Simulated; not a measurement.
# SnPtYb, a composed functional: a self-consistent calculation at fixed positions

Program: an electronic-structure code (development build), plane waves with its own PAW datasets. The cell is a known structure type with other elements put in, then strained and with its atoms displaced. It was generated, and needn't be a real material.

## Input

Lengths are in Å, energies in eV and positions fractional. Keys for the starting density, mixing and convergence are left out.

```yaml
crystal:
  lattice:
    - [-0.032993, 3.390676, 3.353827]
    - [3.373712, -0.013866, 3.3347]
    - [3.368407, 3.366244, -0.00856]
  atoms:
    - { symbol: Sn, position: [0.939902, 0.038246, 0.039511] }
    - { symbol: Pt, position: [0.511612, 0.503827, 0.424365] }
    - { symbol: Yb, position: [0.200941, 0.320926, 0.272741] }
kpoints:
  mp_grid: { grid: [5, 5, 5], shift: [0.0, 0.5, 0.0] }
magnetization:
  spin_polarized: false
scf:
  occupations: { method: gaussian, width: 0.0246 }
  lower_state_search: "off"
hamiltonian:
  pseudopotentials: { kind: paw }
  xc: { exchange: pbe, correlation: lda }
basis:
  ecutwfc: 420
```

## Result

- Free energy: -32572.5833 eV per cell, -10857.5278 eV per atom (its zero depends on the PAW datasets)
- Energy extrapolated to zero smearing: -32572.5826 eV per cell
- Valence electrons: 56
- k-points at the start of the run: 63
- Spin: not polarised

Electrons near each atom are the smooth valence density's integral over a sphere (radii in Å: Sn 1.40, Pt 1.40, Yb 1.40). The spheres may overlap, only waves up to 11 Å⁻¹ are summed, and the values aren't ionic charges.

| Atom | Electrons |
|---|---|
| Sn 1 | 12.34 |
| Pt 2 | 17.00 |
| Yb 3 | 22.36 |

Long-wave Fourier components of the smooth valence density, as its integral over the cell times exp(-iG·r), in electrons:

| h k l | d, Å | Re | Im |
|---|---|---|---|
| 1 0 0 | 3.925 | 1.59 | -13.2 |
| 0 1 0 | 3.895 | -11.8 | -18.9 |
| 0 0 1 | 3.888 | -4.89 | -27.0 |
| 1 1 1 | 3.874 | 2.64 | 11.9 |
| 0 1 1 | 3.387 | 4.17 | 10.9 |
| 1 0 1 | 3.385 | 2.67 | 3.01 |
| 1 1 0 | 3.348 | 3.43 | 2.47 |
| 1 -1 0 | 2.408 | 24.2 | 13.0 |
| 1 0 -1 | 2.391 | 25.2 | 5.56 |
| 2 1 1 | 2.384 | 28.2 | 4.64 |
| 1 1 2 | 2.381 | 24.4 | -1.71 |
| 0 1 -1 | 2.377 | 27.2 | -8.14 |
| 1 2 1 | 2.372 | 24.3 | -8.56 |
| 1 -1 -1 | 2.052 | -11.8 | 15.0 |

This state isn't known to be the ground state.
